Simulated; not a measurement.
# Ni2Se2, r2SCAN: a self-consistent calculation at fixed positions

Program: an electronic-structure code (development build), plane waves with its own PAW datasets. The cell is a known structure type with other elements put in, at an estimated volume. It was generated, and needn't be a real material.

## Input

Lengths are in Å, energies in eV and positions fractional. Keys for the starting density, mixing and convergence are left out.

```yaml
crystal:
  lattice:
    - [2.62146571, 2.62146571, 0.0]
    - [-2.62146571, 2.62146571, 0.0]
    - [0.0, 0.0, 5.24293142]
  atoms:
    - { symbol: Ni, position: [0.0, 0.0, 0.0], spin: 2.0 }
    - { symbol: Ni, position: [0.5, 0.5, 0.5], spin: 2.0 }
    - { symbol: Se, position: [0.0, 0.0, 0.5] }
    - { symbol: Se, position: [0.5, 0.5, 0.0] }
kpoints:
  mp_grid: { grid: [5, 5, 4], shift: [0.0, 0.0, 0.5] }
magnetization:
  spin_polarized: true
scf:
  occupations: { method: gaussian, width: 0.0422 }
hamiltonian:
  pseudopotentials: { kind: paw }
  xc: r2scan
basis:
  ecutwfc: 500
```

## Result

- Free energy: -22647.3169 eV per cell, -5661.8292 eV per atom (its zero depends on the PAW datasets)
- Energy extrapolated to zero smearing: -22647.3159 eV per cell
- Valence electrons: 68
- k-points at the start of the run: 12
- Spin: collinear
- Total spin moment of the cell: about 3.2 μB

Electrons near each atom are the smooth valence density's integral over a sphere (radii in Å: Ni 1.38, Se 1.40). The spheres may overlap, only waves up to 11 Å⁻¹ are summed, and the values aren't ionic charges. The spin moments are the program's own, from other spheres that don't overlap.

| Atom | Electrons | Spin moment, μB |
|---|---|---|
| Ni 1 | 17.28 | 1.33 |
| Ni 2 | 17.28 | 1.33 |
| Se 3 | 15.19 | 0.17 |
| Se 4 | 15.19 | 0.17 |

Long-wave Fourier components of the smooth valence density, as the integral over the cell of the density times exp(-iG·r), in electrons:

| h k l | d, Å | Re | Im |
|---|---|---|---|
| 0 1 1 | 3.027 | 5.22 | 0.00 |
| 0 1 -1 | 3.027 | 5.22 | 0.00 |
| 1 0 1 | 3.027 | 5.22 | 0.00 |
| 1 0 -1 | 3.027 | 5.22 | 0.00 |
| 0 0 2 | 2.622 | 45.0 | 0.00 |
| 1 1 0 | 2.622 | 44.9 | 0.00 |
| 1 -1 0 | 2.622 | 44.9 | 0.00 |
| 0 2 0 | 1.854 | 34.0 | 0.00 |
| 1 1 2 | 1.854 | 34.1 | 0.00 |
| 1 1 -2 | 1.854 | 34.1 | 0.00 |
| 1 -1 2 | 1.854 | 34.1 | 0.00 |
| 1 -1 -2 | 1.854 | 34.1 | 0.00 |
| 2 0 0 | 1.854 | 34.0 | 0.00 |
| 0 1 3 | 1.581 | 4.89 | 0.00 |

This state isn't known to be the ground state.
